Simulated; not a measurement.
# BaGe2NiH5, r2SCAN +U: a self-consistent calculation at fixed positions

Program: an electronic-structure code (development build), plane waves with its own PAW datasets. The cell is a known structure type with other elements put in, at an estimated volume. It was generated, and needn't be a real material.

## Input

Lengths are in Å, energies in eV and positions fractional. Keys for the starting density, mixing and convergence are left out.

```yaml
crystal:
  lattice:
    - [0.0, 5.456636, 0.0]
    - [3.5623, 0.0, 0.0]
    - [1.78115, 2.728318, -5.362393]
  atoms:
    - { symbol: Ba, position: [0.5, 0.0, 0.0] }
    - { symbol: Ge, position: [0.2027, 0.2027, 0.5946] }
    - { symbol: Ge, position: [0.7973, 0.7973, 0.4054] }
    - { symbol: Ni, position: [0.0, 0.5, 0.0] }
    - { symbol: H, position: [0.3895, 0.6487, 0.7026] }
    - { symbol: H, position: [0.9079, 0.6487, 0.7026] }
    - { symbol: H, position: [0.6105, 0.3513, 0.2974] }
    - { symbol: H, position: [0.0921, 0.3513, 0.2974] }
    - { symbol: H, position: [0.0, 0.0, 0.0] }
kpoints:
  mp_grid: { grid: [4, 5, 4], shift: [0.0, 0.5, 0.0] }
magnetization:
  spin_polarized: false
scf:
  occupations: { method: gaussian, width: 0.204 }
  lower_state_search: "off"
hamiltonian:
  pseudopotentials: { kind: paw }
  xc: r2scan
  hubbard: { projectors: atomic, sites: [{ species: Ni, l: d, u_eff: 1.23 }] }
basis:
  ecutwfc: 500
```

## Result

- Free energy: -20491.7795 eV per cell, -2276.8644 eV per atom (its zero depends on the PAW datasets)
- Energy extrapolated to zero smearing: -20491.7460 eV per cell
- Valence electrons: 61
- k-points at the start of the run: 27
- Spin: not polarised

Electrons near each atom are the smooth valence density's integral over a sphere (radii in Å: Ba 1.40, Ge 1.40, Ni 1.38, H 0.66). The spheres may overlap, only waves up to 11 Å⁻¹ are summed, and the values aren't ionic charges.

| Atom | Electrons |
|---|---|
| Ba 1 | 7.46 |
| Ge 2 | 12.65 |
| Ge 3 | 12.65 |
| Ni 4 | 17.63 |
| H 5 | 0.59 |
| H 6 | 0.59 |
| H 7 | 0.59 |
| H 8 | 0.59 |
| H 9 | 0.67 |

Eigenvalues of the Hubbard occupation matrices (for one spin):

- Ni 4 3d: 0.88 0.91 0.91 0.94 0.95

Long-wave Fourier components of the smooth valence density, as its integral over the cell times exp(-iG·r), in electrons:

| h k l | d, Å | Re | Im |
|---|---|---|---|
| 0 0 1 | 5.362 | 2.89 | 0.00 |
| 1 0 0 | 4.863 | 17.7 | 0.00 |
| 1 0 1 | 4.863 | 17.7 | 0.00 |
| 0 1 0 | 3.381 | -5.31 | 0.00 |
| 0 1 1 | 3.381 | -5.31 | 0.00 |
| 1 0 2 | 2.990 | -4.12 | 0.00 |
| 1 0 -1 | 2.990 | -4.12 | 0.00 |
| 1 1 1 | 2.983 | 2.76 | 0.00 |
| 1 -1 0 | 2.983 | 2.76 | 0.00 |
| 2 0 1 | 2.728 | 32.0 | 0.00 |
| 0 0 2 | 2.681 | 20.8 | 0.00 |
| 1 1 0 | 2.607 | -29.3 | 0.00 |
| 1 1 2 | 2.607 | -29.3 | 0.00 |
| 1 -1 1 | 2.607 | -29.3 | 0.00 |

This state isn't known to be the ground state.
